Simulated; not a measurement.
# Cl6Lu2, r2SCAN: a self-consistent calculation at fixed positions

Program: an electronic-structure code (development build), plane waves with its own PAW datasets. The cell is a known structure type with other elements put in, at an estimated volume. It was generated, and needn't be a real material. It carries a charge of +2 e.

## Input

Lengths are in Å, energies in eV and positions fractional. Keys for the starting density, mixing and convergence are left out.

```yaml
crystal:
  lattice:
    - [3.795329, 0.0, 0.0]
    - [1.897665, -5.8755, 0.0]
    - [0.0, 0.0, -8.460918]
  atoms:
    - { symbol: Cl, position: [0.5864, 0.8272, 0.75] }
    - { symbol: Cl, position: [0.4136, 0.1728, 0.25] }
    - { symbol: Cl, position: [0.1479, 0.7042, 0.4335] }
    - { symbol: Cl, position: [0.8521, 0.2958, 0.9335] }
    - { symbol: Cl, position: [0.8521, 0.2958, 0.5665] }
    - { symbol: Cl, position: [0.1479, 0.7042, 0.0665] }
    - { symbol: Lu, position: [0.2432, 0.5136, 0.75] }
    - { symbol: Lu, position: [0.7568, 0.4864, 0.25] }
kpoints:
  mp_grid: { grid: [5, 3, 2], shift: [0.5, 0.0, 0.0] }
magnetization:
  spin_polarized: false
scf:
  occupations: { method: fermi_dirac }
  lower_state_search: "off"
hamiltonian:
  pseudopotentials: { kind: paw }
  xc: r2scan
total_charge: 2
basis:
  ecutwfc: 500
```

## Result

- Free energy: -36018.0684 eV per cell, -4502.2585 eV per atom (its zero depends on the PAW datasets)
- Energy extrapolated to zero smearing: -36017.9293 eV per cell
- Valence electrons: 90
- k-points at the start of the run: 16
- Spin: not polarised

Electrons near each atom are the smooth valence density's integral over a sphere (radii in Å: Cl 1.28, Lu 1.40). The spheres may overlap, only waves up to 11 Å⁻¹ are summed, and the values aren't ionic charges.

| Atom | Electrons |
|---|---|
| Cl 1 | 6.06 |
| Cl 2 | 6.06 |
| Cl 3 | 6.08 |
| Cl 4 | 6.08 |
| Cl 5 | 6.08 |
| Cl 6 | 6.08 |
| Lu 7 | 22.59 |
| Lu 8 | 22.59 |

Long-wave Fourier components of the smooth valence density, as the integral over the cell of the density times exp(-iG·r), in electrons:

| h k l | d, Å | Re | Im |
|---|---|---|---|
| 0 1 0 | 5.875 | -44.8 | 0.00 |
| 0 1 1 | 4.826 | -4.75 | 0.00 |
| 0 1 -1 | 4.826 | 4.75 | 0.00 |
| 0 0 2 | 4.231 | -36.5 | 0.00 |
| 1 0 0 | 3.612 | 4.52 | 0.00 |
| 1 1 0 | 3.612 | 4.52 | 0.00 |
| 0 1 2 | 3.433 | 29.7 | 0.00 |
| 0 1 -2 | 3.433 | 29.7 | 0.00 |
| 1 0 1 | 3.322 | 26.7 | 0.00 |
| 1 0 -1 | 3.322 | -26.7 | 0.00 |
| 1 1 1 | 3.322 | -26.7 | 0.00 |
| 1 1 -1 | 3.322 | 26.7 | 0.00 |
| 0 2 0 | 2.938 | 18.5 | 0.00 |
| 0 2 1 | 2.775 | -2.16 | 0.00 |

This state isn't known to be the ground state.
